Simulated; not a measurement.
# ZnAgO6Sr2, a composed functional: a self-consistent calculation at fixed positions

Program: an electronic-structure code (development build), plane waves with its own PAW datasets. The cell is a known structure type with other elements put in, at an estimated volume. It was generated, and needn't be a real material.

## Input

Lengths are in Å, energies in eV and positions fractional. Keys for the starting density, mixing and convergence are left out.

```yaml
crystal:
  lattice:
    - [0.0, 4.042776, 4.042776]
    - [4.042776, 0.0, 4.042776]
    - [4.042776, 4.042776, 0.0]
  atoms:
    - { symbol: Zn, position: [0.5, 0.5, 0.5] }
    - { symbol: Ag, position: [0.0, 0.0, 0.0] }
    - { symbol: O, position: [0.725, 0.275, 0.275] }
    - { symbol: O, position: [0.275, 0.725, 0.275] }
    - { symbol: O, position: [0.275, 0.725, 0.725] }
    - { symbol: O, position: [0.725, 0.275, 0.725] }
    - { symbol: O, position: [0.275, 0.275, 0.725] }
    - { symbol: O, position: [0.725, 0.725, 0.275] }
    - { symbol: Sr, position: [0.25, 0.25, 0.25] }
    - { symbol: Sr, position: [0.75, 0.75, 0.75] }
kpoints:
  mp_grid: { grid: [4, 4, 4], shift: [0.0, 0.0, 0.0] }
magnetization:
  spin_polarized: false
scf:
  occupations: { method: fermi_dirac }
  lower_state_search: "off"
hamiltonian:
  pseudopotentials: { kind: paw }
  xc: { exchange: r2scan, correlation: pbe }
basis:
  ecutwfc: 500
```

## Result

- Free energy: -21446.5905 eV per cell, -2144.6590 eV per atom (its zero depends on the PAW datasets)
- Energy extrapolated to zero smearing: -21446.4780 eV per cell
- Valence electrons: 87
- k-points at the start of the run: 8
- Spin: not polarised

Electrons near each atom are the smooth valence density's integral over a sphere (radii in Å: Zn 1.40, Ag 1.40, O 0.95, Sr 1.40). The spheres may overlap, only waves up to 11 Å⁻¹ are summed, and the values aren't ionic charges.

| Atom | Electrons |
|---|---|
| Zn 1 | 13.71 |
| Ag 2 | 17.98 |
| O 3 | 5.61 |
| O 4 | 5.61 |
| O 5 | 5.61 |
| O 6 | 5.61 |
| O 7 | 5.61 |
| O 8 | 5.61 |
| Sr 9 | 7.97 |
| Sr 10 | 7.97 |

Long-wave Fourier components of the smooth valence density, as its integral over the cell times exp(-iG·r), in electrons:

| h k l | d, Å | Re | Im |
|---|---|---|---|
| 0 0 1 | 4.668 | 0.63 | 0.00 |
| 0 1 0 | 4.668 | 0.63 | 0.00 |
| 1 0 0 | 4.668 | 0.63 | 0.00 |
| 1 1 1 | 4.668 | 0.63 | 0.00 |
| 0 1 1 | 4.043 | 22.7 | 0.00 |
| 1 0 1 | 4.043 | 22.7 | 0.00 |
| 1 1 0 | 4.043 | 22.7 | 0.00 |
| 0 1 -1 | 2.859 | 20.9 | 0.00 |
| 1 0 -1 | 2.859 | 20.9 | 0.00 |
| 1 1 2 | 2.859 | 20.9 | 0.00 |
| 1 -1 0 | 2.859 | 20.9 | 0.00 |
| 1 2 1 | 2.859 | 20.9 | 0.00 |
| 2 1 1 | 2.859 | 20.9 | 0.00 |
| 0 1 2 | 2.438 | 4.38 | 0.00 |

This state isn't known to be the ground state.
